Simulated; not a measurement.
# I3KAs, PBE: a self-consistent calculation at fixed positions

Program: an electronic-structure code (development build), plane waves with its own PAW datasets. The cell is a known structure type with other elements put in, at an estimated volume. It was generated, and needn't be a real material.

## Input

Lengths are in Å, energies in eV and positions fractional. Keys for the starting density, mixing and convergence are left out.

```yaml
crystal:
  lattice:
    - [4.177134, 2.411665, 3.534937]
    - [-4.177134, 2.411665, 3.534937]
    - [0.0, -4.82334, 3.534937]
  atoms:
    - { symbol: I, position: [0.50693, 0.99874, 0.50693] }
    - { symbol: I, position: [0.50693, 0.50693, 0.99874] }
    - { symbol: I, position: [0.99874, 0.50693, 0.50693] }
    - { symbol: K, position: [0.01, 0.01, 0.01] }
    - { symbol: As, position: [0.53943, 0.53943, 0.53943] }
kpoints:
  mp_grid: { grid: [3, 3, 3], shift: [0.0, 0.0, 0.0] }
magnetization:
  spin_polarized: false
scf:
  occupations: { method: fermi_dirac, width: 0.0524 }
  lower_state_search: "off"
hamiltonian:
  pseudopotentials: { kind: paw }
  xc: pbe
basis:
  ecutwfc: 420
```

## Result

- Free energy: -28934.9555 eV per cell, -5786.9911 eV per atom (its zero depends on the PAW datasets)
- Energy extrapolated to zero smearing: -28934.9280 eV per cell
- Valence electrons: 75
- k-points at the start of the run: 6
- Spin: not polarised

Electrons near each atom are the smooth valence density's integral over a sphere (radii in Å: I 1.40, K 1.40, As 1.40). The spheres may overlap, only waves up to 11 Å⁻¹ are summed, and the values aren't ionic charges.

| Atom | Electrons |
|---|---|
| I 1 | 15.06 |
| I 2 | 15.06 |
| I 3 | 15.06 |
| K 4 | 7.74 |
| As 5 | 13.73 |

Long-wave Fourier components of the smooth valence density, as its integral over the cell times exp(-iG·r), in electrons:

| h k l | d, Å | Re | Im |
|---|---|---|---|
| 0 0 1 | 5.977 | -20.2 | 4.16 |
| 1 0 0 | 5.977 | -20.2 | 4.16 |
| 0 1 0 | 5.977 | -20.2 | 4.16 |
| 1 0 1 | 4.277 | 3.81 | -6.68 |
| 1 1 0 | 4.277 | 3.81 | -6.68 |
| 0 1 1 | 4.277 | 3.81 | -6.68 |
| 0 1 -1 | 4.177 | 5.36 | 0.00 |
| 1 0 -1 | 4.177 | 5.36 | 0.00 |
| 1 -1 0 | 4.177 | 5.36 | 0.00 |
| 1 1 1 | 3.535 | 31.9 | 3.64 |
| 1 1 -1 | 3.424 | 28.7 | 1.42 |
| 1 -1 1 | 3.424 | 28.7 | 1.42 |
| 1 -1 -1 | 3.424 | 28.7 | -1.42 |
| 0 0 2 | 2.988 | 43.8 | -6.91 |

This state isn't known to be the ground state.
